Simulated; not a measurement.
# As2La3N6, PBE: a self-consistent calculation at fixed positions

Program: an electronic-structure code (development build), plane waves with its own PAW datasets. The cell is a known structure type with other elements put in, then strained and with its atoms displaced. It was generated, and needn't be a real material.

## Input

Lengths are in Å, energies in eV and positions fractional. Keys for the starting density, mixing and convergence are left out.

```yaml
crystal:
  lattice:
    - [0.003633, 4.272037, 0.00011]
    - [4.267666, 0.003633, 0.014034]
    - [2.100901, 2.137563, -10.51962]
  atoms:
    - { symbol: As, position: [0.389077, 0.350906, 0.20211] }
    - { symbol: As, position: [0.603094, 0.616134, 0.803431] }
    - { symbol: La, position: [0.002261, 0.991132, 0.011863] }
    - { symbol: La, position: [0.860696, 0.839251, 0.343167] }
    - { symbol: La, position: [0.156138, 0.19649, 0.63803] }
    - { symbol: "N", position: [0.263317, 0.26155, 0.417066] }
    - { symbol: "N", position: [0.654527, 0.666302, 0.612313] }
    - { symbol: "N", position: [0.94003, 0.373268, 0.197362] }
    - { symbol: "N", position: [0.46371, 0.912294, 0.167387] }
    - { symbol: "N", position: [0.084396, 0.573941, 0.843125] }
    - { symbol: "N", position: [0.606007, 0.080357, 0.835595] }
kpoints:
  mp_grid: { grid: [4, 4, 2], shift: [0.0, 0.0, 0.5] }
magnetization:
  spin_polarized: false
scf:
  occupations: { method: fermi_dirac }
  lower_state_search: "off"
hamiltonian:
  pseudopotentials: { kind: paw }
  xc: pbe
basis:
  ecutwfc: 420
```

## Result

- Free energy: -30769.5838 eV per cell, -2797.2349 eV per atom (its zero depends on the PAW datasets)
- Energy extrapolated to zero smearing: -30769.4954 eV per cell
- Valence electrons: 93
- k-points at the start of the run: 16
- Spin: not polarised

Electrons near each atom are the smooth valence density's integral over a sphere (radii in Å: As 1.40, La 1.40, N 1.02). The spheres may overlap, only waves up to 11 Å⁻¹ are summed, and the values aren't ionic charges.

| Atom | Electrons |
|---|---|
| As 1 | 14.28 |
| As 2 | 14.14 |
| La 3 | 8.13 |
| La 4 | 8.13 |
| La 5 | 8.13 |
| N 6 | 4.60 |
| N 7 | 4.59 |
| N 8 | 4.79 |
| N 9 | 4.74 |
| N 10 | 4.63 |
| N 11 | 4.64 |

Long-wave Fourier components of the smooth valence density, as its integral over the cell times exp(-iG·r), in electrons:

| h k l | d, Å | Re | Im |
|---|---|---|---|
| 0 0 1 | 10.527 | 8.19 | -1.46 |
| 0 0 2 | 5.263 | -24.0 | 0.01 |
| 0 1 0 | 4.188 | -5.96 | -3.49 |
| 1 0 0 | 4.187 | -7.28 | -0.60 |
| 1 0 1 | 4.187 | -12.5 | -0.78 |
| 0 1 1 | 4.177 | -12.1 | -2.74 |
| 0 1 -1 | 3.657 | 13.1 | 6.19 |
| 1 0 -1 | 3.649 | 7.88 | 4.23 |
| 1 0 2 | 3.649 | 6.18 | -0.72 |
| 0 1 2 | 3.636 | 3.74 | -0.15 |
| 0 0 3 | 3.509 | -16.3 | 3.98 |
| 1 1 1 | 3.022 | 23.8 | 5.47 |
| 1 -1 0 | 3.017 | 25.1 | 2.19 |
| 0 1 -2 | 3.007 | 22.8 | 1.79 |

This state isn't known to be the ground state.
